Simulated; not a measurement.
# SnMn3Al, r2SCAN: a self-consistent calculation at fixed positions

Program: an electronic-structure code (development build), plane waves with its own PAW datasets. The cell is a known structure type with other elements put in, then strained and with its atoms displaced. It was generated, and needn't be a real material.

## Input

Lengths are in Å, energies in eV and positions fractional. Keys for the starting density, mixing and convergence are left out.

```yaml
crystal:
  lattice:
    - [4.082321, 0.025811, 0.006869]
    - [0.025811, 4.228749, 0.051664]
    - [0.006869, 0.051664, 4.114345]
  atoms:
    - { symbol: Sn, position: [0.993357, 0.986738, 0.003125] }
    - { symbol: Mn, position: [0.003985, 0.500435, 0.496843] }
    - { symbol: Mn, position: [0.50415, 0.995768, 0.508013] }
    - { symbol: Mn, position: [0.499462, 0.498401, 0.003349] }
    - { symbol: Al, position: [0.507795, 0.489643, 0.500002] }
kpoints:
  mp_grid: { grid: [5, 4, 5], shift: [0.0, 0.0, 0.5] }
magnetization:
  spin_polarized: false
scf:
  occupations: { method: fermi_dirac }
  lower_state_search: "off"
hamiltonian:
  pseudopotentials: { kind: paw }
  xc: r2scan
basis:
  ecutwfc: 500
```

## Result

- Free energy: -18283.3513 eV per cell, -3656.6703 eV per atom (its zero depends on the PAW datasets)
- Energy extrapolated to zero smearing: -18283.2219 eV per cell
- Valence electrons: 62
- k-points at the start of the run: 51
- Spin: not polarised

Electrons near each atom are the smooth valence density's integral over a sphere (radii in Å: Sn 1.40, Mn 1.40, Al 1.40). The spheres may overlap, only waves up to 11 Å⁻¹ are summed, and the values aren't ionic charges.

| Atom | Electrons |
|---|---|
| Sn 1 | 12.22 |
| Mn 2 | 14.87 |
| Mn 3 | 14.79 |
| Mn 4 | 14.85 |
| Al 5 | 4.61 |

Long-wave Fourier components of the smooth valence density, as its integral over the cell times exp(-iG·r), in electrons:

| h k l | d, Å | Re | Im |
|---|---|---|---|
| 0 1 0 | 4.228 | -3.55 | 1.00 |
| 0 0 1 | 4.113 | -3.46 | -0.09 |
| 1 0 0 | 4.082 | -3.46 | 0.46 |
| 0 1 1 | 2.985 | -1.68 | 1.11 |
| 1 1 0 | 2.955 | -1.75 | 1.44 |
| 1 -1 0 | 2.919 | -1.71 | 0.30 |
| 0 1 -1 | 2.912 | -1.73 | -0.49 |
| 1 0 1 | 2.902 | -1.78 | -0.41 |
| 1 0 -1 | 2.893 | -1.76 | 0.92 |
| 1 1 1 | 2.422 | 33.2 | 0.10 |
| 1 -1 -1 | 2.397 | 32.9 | -0.39 |
| 1 1 -1 | 2.378 | 32.6 | 1.26 |
| 1 -1 1 | 2.364 | 32.4 | -1.54 |
| 0 2 0 | 2.114 | 29.2 | 1.45 |

This state isn't known to be the ground state.
